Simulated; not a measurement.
# Mn8Ni7OsGe8, a composed functional: a self-consistent calculation at fixed positions

Program: an electronic-structure code (development build), plane waves with its own PAW datasets. The cell is a crystal's, with a point defect. It was generated, and needn't be a real material.

## Input

Lengths are in Å, energies in eV and positions fractional. Keys for the starting density, mixing and convergence are left out.

```yaml
crystal:
  lattice:
    - [-0.064133, 5.812735, 5.765163]
    - [5.364964, 0.34632, 5.35471]
    - [5.748887, 5.786205, -0.037603]
  atoms:
    - { symbol: Mn, position: [0.233793, 0.247493, 0.2667] }
    - { symbol: Mn, position: [0.254962, 0.252674, 0.751188] }
    - { symbol: Mn, position: [0.250129, 0.745601, 0.263896] }
    - { symbol: Mn, position: [0.253618, 0.75244, 0.747152] }
    - { symbol: Mn, position: [0.739218, 0.257143, 0.255713] }
    - { symbol: Mn, position: [0.750267, 0.256241, 0.734324] }
    - { symbol: Mn, position: [0.746028, 0.752112, 0.243294] }
    - { symbol: Mn, position: [0.747568, 0.740474, 0.758988] }
    - { symbol: Ni, position: [0.132252, 0.125804, 0.11292] }
    - { symbol: Ni, position: [0.114741, 0.142818, 0.621288] }
    - { symbol: Os, position: [0.120802, 0.618097, 0.134735] }
    - { symbol: Ni, position: [0.124641, 0.633336, 0.619298] }
    - { symbol: Ni, position: [0.623438, 0.134652, 0.109377] }
    - { symbol: Ni, position: [0.608074, 0.141012, 0.626859] }
    - { symbol: Ni, position: [0.637036, 0.619595, 0.118028] }
    - { symbol: Ni, position: [0.624272, 0.609231, 0.631666] }
    - { symbol: Ge, position: [0.000844, 0.002831, 0.002056] }
    - { symbol: Ge, position: [0.002792, 0.00899, 0.489128] }
    - { symbol: Ge, position: [0.011028, 0.48814, 0.006891] }
    - { symbol: Ge, position: [0.012739, 0.485011, 0.477317] }
    - { symbol: Ge, position: [0.49732, 0.984192, 0.016489] }
    - { symbol: Ge, position: [0.497663, 0.000806, 0.492542] }
    - { symbol: Ge, position: [0.49471, 0.494356, 0.014548] }
    - { symbol: Ge, position: [0.490989, 0.492356, 0.508721] }
kpoints:
  mp_grid: { grid: [3, 3, 3], shift: [0.0, 0.5, 0.5] }
magnetization:
  spin_polarized: false
scf:
  occupations: { method: fermi_dirac, width: 0.0246 }
  lower_state_search: "off"
hamiltonian:
  pseudopotentials: { kind: paw }
  xc: { exchange: { pbe: 0.28, rpw86: 0.72 }, correlation: lyp }
basis:
  ecutwfc: 420
```

## Result

- Free energy: -118308.2591 eV per cell, -4929.5108 eV per atom (its zero depends on the PAW datasets)
- Energy extrapolated to zero smearing: -118308.1937 eV per cell
- Valence electrons: 374
- k-points at the start of the run: 14
- Spin: not polarised

Electrons near each atom are the smooth valence density's integral over a sphere (radii in Å: Mn 1.40, Ni 1.38, Os 1.40, Ge 1.40). The spheres may overlap, only waves up to 11 Å⁻¹ are summed, and the values aren't ionic charges.

| Atom | Electrons |
|---|---|
| Mn 1 | 14.97 |
| Mn 2 | 14.55 |
| Mn 3 | 14.65 |
| Mn 4 | 14.52 |
| Mn 5 | 14.55 |
| Mn 6 | 14.65 |
| Mn 7 | 14.61 |
| Mn 8 | 14.40 |
| Ni 9 | 18.24 |
| Ni 10 | 18.32 |
| Os 11 | 15.49 |
| Ni 12 | 18.11 |
| Ni 13 | 18.15 |
| Ni 14 | 18.21 |
| Ni 15 | 18.30 |
| Ni 16 | 18.15 |
| Ge 17 | 13.30 |
| Ge 18 | 13.20 |
| Ge 19 | 13.37 |
| Ge 20 | 13.67 |
| Ge 21 | 13.24 |
| Ge 22 | 13.10 |
| Ge 23 | 13.33 |
| Ge 24 | 13.36 |

Long-wave Fourier components of the smooth valence density, as the integral over the cell of the density times exp(-iG·r), in electrons:

| h k l | d, Å | Re | Im |
|---|---|---|---|
| 1 0 0 | 6.648 | -2.77 | -1.84 |
| 0 0 1 | 6.606 | -3.34 | -1.75 |
| 1 1 1 | 6.544 | -6.11 | 0.73 |
| 0 1 0 | 6.024 | -4.58 | -9.58 |
| 1 0 1 | 5.609 | -2.28 | 3.72 |
| 0 1 1 | 5.568 | 4.43 | 1.07 |
| 1 1 0 | 5.555 | 0.10 | -6.28 |
| 1 0 -1 | 4.107 | -3.71 | 9.12 |
| 2 1 1 | 4.093 | -3.77 | 4.63 |
| 1 1 2 | 4.078 | -3.09 | -5.26 |
| 1 -1 0 | 3.836 | 4.18 | -1.61 |
| 0 1 -1 | 3.816 | 3.72 | 4.88 |
| 1 2 1 | 3.779 | 4.39 | -3.78 |
| 2 1 0 | 3.482 | -4.20 | -4.09 |

This state isn't known to be the ground state. Spin polarisation was switched off, and a magnetic state may lie much lower.
